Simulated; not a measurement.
# Sr2InTaO6, B3LYP: a self-consistent calculation at fixed positions

Program: an electronic-structure code (development build), plane waves with its own PAW datasets. The cell is strained, with displaced atoms. It was generated, and needn't be a real material.

## Input

Lengths are in Å, energies in eV and positions fractional. Keys for the starting density, mixing and convergence are left out.

```yaml
crystal:
  lattice:
    - [0.022512, 4.109684, 4.084139]
    - [4.150889, -0.018767, 4.125418]
    - [4.148148, 4.148222, -0.016027]
  atoms:
    - { symbol: Sr, position: [0.228889, 0.247, 0.268138] }
    - { symbol: Sr, position: [0.789592, 0.726968, 0.730916] }
    - { symbol: In, position: [0.033659, 0.971292, 0.984557] }
    - { symbol: Ta, position: [0.480059, 0.511733, 0.498075] }
    - { symbol: O, position: [0.728363, 0.263752, 0.204032] }
    - { symbol: O, position: [0.24742, 0.720236, 0.292024] }
    - { symbol: O, position: [0.262667, 0.716669, 0.791374] }
    - { symbol: O, position: [0.762053, 0.20739, 0.754155] }
    - { symbol: O, position: [0.249033, 0.259203, 0.769241] }
    - { symbol: O, position: [0.771183, 0.737727, 0.261568] }
kpoints:
  mp_grid: { grid: [3, 2, 2], shift: [0, 0, 0] }
magnetization:
  spin_polarized: false
scf:
  occupations: { method: fermi_dirac }
hamiltonian:
  pseudopotentials: { kind: paw }
  xc: b3lyp
basis:
  ecutwfc: 420
```

## Result

The hybrid ran on the mesh above. Its free energy and density were then corrected to a 4×4×4 mesh, by adding the change that a BLYP run showed between the two meshes.

- Free energy: -26095.6292 eV per cell, -2609.5629 eV per atom (its zero depends on the PAW datasets)
- Valence electrons: 82
- k-points at the start of the run: 8
- Spin: not polarised

Electrons near each atom are the smooth valence density's integral over a sphere (radii in Å: Sr 1.40, In 1.40, Ta 1.40, O 0.95). The spheres may overlap, only waves up to 11 Å⁻¹ are summed, and the values aren't ionic charges.

| Atom | Electrons |
|---|---|
| Sr 1 | 7.96 |
| Sr 2 | 7.98 |
| In 3 | 12.19 |
| Ta 4 | 11.52 |
| O 5 | 5.68 |
| O 6 | 5.86 |
| O 7 | 5.84 |
| O 8 | 5.71 |
| O 9 | 5.77 |
| O 10 | 5.74 |

Long-wave Fourier components of the smooth valence density, as the integral over the cell of the density times exp(-iG·r), in electrons:

| h k l | d, Å | Re | Im |
|---|---|---|---|
| 0 1 0 | 4.793 | -2.25 | 2.22 |
| 0 0 1 | 4.788 | 1.04 | 1.11 |
| 1 1 1 | 4.764 | 1.64 | 0.39 |
| 1 0 0 | 4.729 | 3.28 | -3.24 |
| 0 1 1 | 4.138 | 15.6 | 0.12 |
| 1 0 1 | 4.138 | 15.1 | 1.37 |
| 1 1 0 | 4.112 | 15.7 | 3.50 |
| 0 1 -1 | 2.937 | 13.4 | -3.10 |
| 1 1 2 | 2.933 | 14.5 | -0.40 |
| 1 2 1 | 2.926 | 13.0 | 4.98 |
| 1 -1 0 | 2.919 | 12.9 | -0.86 |
| 1 0 -1 | 2.908 | 12.5 | -1.50 |
| 2 1 1 | 2.897 | 12.6 | 2.63 |
| 1 0 2 | 2.505 | 7.84 | -1.07 |

This state isn't known to be the ground state.
